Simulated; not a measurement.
# Se2CrK, a composed functional: a self-consistent calculation at fixed positions

Program: an electronic-structure code (development build), plane waves with its own PAW datasets. The cell is strained, with displaced atoms. It was generated, and needn't be a real material.

## Input

Lengths are in Å, energies in eV and positions fractional. Keys for the starting density, mixing and convergence are left out.

```yaml
crystal:
  lattice:
    - [0.051393, 3.798337, 0.021605]
    - [3.150472, -1.854656, -0.113129]
    - [-0.801747, 1.842337, -7.16164]
  atoms:
    - { symbol: Se, position: [0.783203, 0.703934, 0.171948] }
    - { symbol: Se, position: [0.227422, 0.245315, 0.846453] }
    - { symbol: Cr, position: [0.565829, 0.049048, 0.989149], spin: 3.0 }
    - { symbol: K, position: [0.056111, 0.574754, 0.525522] }
kpoints:
  mp_grid: { grid: [3, 3, 2], shift: [0, 0, 0] }
magnetization:
  spin_polarized: true
scf:
  occupations: { method: fermi_dirac, width: 0.0137 }
hamiltonian:
  pseudopotentials: { kind: paw }
  xc:
    exchange: pbe
    correlation: pbe
    exx: { coeff: 0.157, omega: 0.294 }
basis:
  ecutwfc: 420
```

## Result

The hybrid ran on the mesh above. Its free energy and density were then corrected to a 6×6×3 mesh, by adding the change that a PBE run showed between the two meshes.

- Free energy: -15858.0787 eV per cell, -3964.5197 eV per atom (its zero depends on the PAW datasets)
- Valence electrons: 55
- k-points at the start of the run: 10
- Spin: collinear
- Total spin moment of the cell: about 3.0 μB

Electrons near each atom are the smooth valence density's integral over a sphere (radii in Å: Se 1.40, Cr 1.40, K 1.40). The spheres may overlap, only waves up to 11 Å⁻¹ are summed, and the values aren't ionic charges. The spin moments are the program's own, from other spheres that don't overlap.

| Atom | Electrons | Spin moment, μB |
|---|---|---|
| Se 1 | 15.21 | -0.09 |
| Se 2 | 15.42 | -0.05 |
| Cr 3 | 13.64 | 2.69 |
| K 4 | 7.89 | 0.00 |

Long-wave Fourier components of the smooth valence density, as its integral over the cell times exp(-iG·r), in electrons:

| h k l | d, Å | Re | Im |
|---|---|---|---|
| 0 0 1 | 7.195 | 20.6 | 1.22 |
| 0 0 2 | 3.598 | 4.60 | 0.86 |
| 1 0 0 | 3.250 | 0.04 | 1.92 |
| 1 0 1 | 3.175 | 7.31 | 3.99 |
| 0 1 0 | 3.166 | 1.58 | -1.02 |
| 1 -1 1 | 3.163 | 0.85 | -1.18 |
| 1 -1 0 | 3.121 | 6.28 | -3.72 |
| 0 1 -1 | 2.990 | -6.01 | -9.31 |
| 0 1 1 | 2.814 | 28.8 | -3.31 |
| 1 0 -1 | 2.787 | -28.1 | 4.67 |
| 1 -1 2 | 2.712 | -26.9 | 5.00 |
| 1 0 2 | 2.650 | 11.0 | -2.73 |
| 1 -1 -1 | 2.636 | 10.7 | 0.64 |
| 0 1 -2 | 2.480 | -11.8 | -7.17 |

This state isn't known to be the ground state.
